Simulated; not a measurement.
# Zr2Fe2Cl12, r2SCAN: a self-consistent calculation at fixed positions

Program: an electronic-structure code (development build), plane waves with its own PAW datasets. The cell is disordered. It was generated, and needn't be a real material.

## Input

Lengths are in Å, energies in eV and positions fractional. Keys for the starting density, mixing and convergence are left out.

```yaml
crystal:
  lattice:
    - [7.904309, -0.907882, 1.370296]
    - [-0.495704, 7.741954, 0.135401]
    - [0.654073, 0.962958, 6.878617]
  atoms:
    - { symbol: Zr, position: [0.510259, 0.192633, 0.876335] }
    - { symbol: Zr, position: [0.993118, 0.169352, 0.617219] }
    - { symbol: Fe, position: [0.047365, 0.744226, 0.558289] }
    - { symbol: Fe, position: [0.424209, 0.807758, 0.245619] }
    - { symbol: Cl, position: [0.389388, 0.095034, 0.481663] }
    - { symbol: Cl, position: [0.492861, 0.81897, 0.697922] }
    - { symbol: Cl, position: [0.152953, 0.899153, 0.894434] }
    - { symbol: Cl, position: [0.011964, 0.601498, 0.19658] }
    - { symbol: Cl, position: [0.719877, 0.682678, 0.429157] }
    - { symbol: Cl, position: [0.8081, 0.912087, 0.061207] }
    - { symbol: Cl, position: [0.4757, 0.435247, 0.252642] }
    - { symbol: Cl, position: [0.07224, 0.193227, 0.053865] }
    - { symbol: Cl, position: [0.30479, 0.517146, 0.979379] }
    - { symbol: Cl, position: [0.747546, 0.569025, 0.911113] }
    - { symbol: Cl, position: [0.295478, 0.51178, 0.599171] }
    - { symbol: Cl, position: [0.728816, 0.33162, 0.399107] }
kpoints:
  mp_grid: { grid: [3, 3, 3], shift: [0.5, 0.5, 0.5] }
magnetization:
  spin_polarized: false
scf:
  occupations: { method: fermi_dirac }
  lower_state_search: "off"
hamiltonian:
  pseudopotentials: { kind: paw }
  xc: r2scan
basis:
  ecutwfc: 500
```

## Result

- Free energy: -30353.2070 eV per cell, -1897.0754 eV per atom (its zero depends on the PAW datasets)
- Energy extrapolated to zero smearing: -30352.8291 eV per cell
- Valence electrons: 140
- k-points at the start of the run: 14
- Spin: not polarised

Electrons near each atom are the smooth valence density's integral over a sphere (radii in Å: Zr 1.40, Fe 1.40, Cl 1.28). The spheres may overlap, only waves up to 11 Å⁻¹ are summed, and the values aren't ionic charges.

| Atom | Electrons |
|---|---|
| Zr 1 | 9.39 |
| Zr 2 | 9.41 |
| Fe 3 | 14.67 |
| Fe 4 | 14.66 |
| Cl 5 | 6.10 |
| Cl 6 | 6.06 |
| Cl 7 | 6.10 |
| Cl 8 | 6.05 |
| Cl 9 | 6.04 |
| Cl 10 | 6.05 |
| Cl 11 | 6.09 |
| Cl 12 | 6.09 |
| Cl 13 | 6.04 |
| Cl 14 | 6.06 |
| Cl 15 | 6.10 |
| Cl 16 | 6.08 |

Long-wave Fourier components of the smooth valence density, as its integral over the cell times exp(-iG·r), in electrons:

| h k l | d, Å | Re | Im |
|---|---|---|---|
| 1 0 0 | 7.644 | -4.51 | -11.0 |
| 0 1 0 | 7.490 | -0.98 | 19.1 |
| 0 0 1 | 6.630 | -7.46 | -1.92 |
| 1 -1 0 | 6.045 | -3.66 | -6.21 |
| 1 0 1 | 5.876 | -3.93 | 12.4 |
| 0 1 1 | 5.544 | 11.6 | -0.78 |
| 1 1 0 | 4.849 | 6.27 | -0.69 |
| 1 1 1 | 4.646 | -12.6 | 2.41 |
| 1 -1 1 | 4.601 | 14.9 | 11.9 |
| 0 1 -1 | 4.535 | -7.58 | -14.6 |
| 1 0 -1 | 4.438 | -10.1 | -10.5 |
| 1 -1 -1 | 4.345 | 0.47 | 1.97 |
| 2 0 0 | 3.822 | 23.2 | 5.86 |
| 2 0 1 | 3.796 | 4.30 | 0.66 |

This state isn't known to be the ground state.
